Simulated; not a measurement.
# Cr4Sn8, PBE: a self-consistent calculation at fixed positions

Program: an electronic-structure code (development build), plane waves with its own PAW datasets. The cell matches entry 1528217 of the Crystallography Open Database, at 0.993 times its volume per atom.

## Input

Lengths are in Å, energies in eV and positions fractional. Keys for the starting density, mixing and convergence are left out.

```yaml
crystal:
  lattice:
    - [0.0, 5.403656, 0.0]
    - [0.0, -2.701828, 9.175341]
    - [4.708373, 2.701828, 0.0]
  atoms:
    - { symbol: Cr, position: [0.87296, 0.74592, 1.0] }
    - { symbol: Cr, position: [0.12704, 0.25408, 0.0] }
    - { symbol: Cr, position: [0.37704, 0.75408, 0.5] }
    - { symbol: Cr, position: [0.12296, 0.24592, 0.5] }
    - { symbol: Sn, position: [0.58141, 0.16282, 0.0] }
    - { symbol: Sn, position: [0.41859, 0.83718, 0.0] }
    - { symbol: Sn, position: [0.66859, 0.33718, 0.5] }
    - { symbol: Sn, position: [0.83141, 0.66282, 0.5] }
    - { symbol: Sn, position: [0.83537, 1.0, 0.32926] }
    - { symbol: Sn, position: [0.16463, 0.0, 0.67074] }
    - { symbol: Sn, position: [0.41463, 0.5, 0.17074] }
    - { symbol: Sn, position: [0.08537, 0.5, 0.82926] }
kpoints:
  mp_grid: { grid: [4, 2, 4], shift: [0.0, 0.0, 0.0] }
magnetization:
  spin_polarized: false
scf:
  occupations: { method: fermi_dirac }
  lower_state_search: "off"
hamiltonian:
  pseudopotentials: { kind: paw }
  xc: pbe
basis:
  ecutwfc: 420
```

## Result

- Free energy: -61702.9297 eV per cell, -5141.9108 eV per atom (its zero depends on the PAW datasets)
- Energy extrapolated to zero smearing: -61702.7547 eV per cell
- Valence electrons: 168
- k-points at the start of the run: 14
- Spin: not polarised

Electrons near each atom are the smooth valence density's integral over a sphere (radii in Å: Cr 1.40, Sn 1.40). The spheres may overlap, only waves up to 11 Å⁻¹ are summed, and the values aren't ionic charges.

| Atom | Electrons |
|---|---|
| Cr 1 | 13.43 |
| Cr 2 | 13.43 |
| Cr 3 | 13.43 |
| Cr 4 | 13.43 |
| Sn 5 | 12.32 |
| Sn 6 | 12.32 |
| Sn 7 | 12.32 |
| Sn 8 | 12.32 |
| Sn 9 | 12.33 |
| Sn 10 | 12.33 |
| Sn 11 | 12.33 |
| Sn 12 | 12.33 |

Long-wave Fourier components of the smooth valence density, as its integral over the cell times exp(-iG·r), in electrons:

| h k l | d, Å | Re | Im |
|---|---|---|---|
| 0 2 0 | 4.588 | -23.1 | 0.00 |
| 1 0 0 | 4.541 | 8.45 | -8.45 |
| 1 0 1 | 4.541 | 8.45 | 8.45 |
| 1 -1 0 | 4.541 | 8.45 | 8.45 |
| 1 -1 1 | 4.541 | 8.45 | -8.45 |
| 0 1 1 | 4.189 | 0.68 | 0.00 |
| 0 1 -1 | 4.189 | 0.68 | 0.00 |
| 1 1 0 | 3.720 | -6.61 | -6.61 |
| 1 1 1 | 3.720 | -6.61 | 6.61 |
| 1 -2 0 | 3.720 | -6.61 | 6.61 |
| 1 -2 1 | 3.720 | -6.61 | -6.61 |
| 1 2 0 | 2.890 | 9.13 | -9.13 |
| 1 2 1 | 2.890 | 9.13 | 9.13 |
| 1 -3 0 | 2.890 | 9.13 | 9.13 |

This state isn't known to be the ground state.
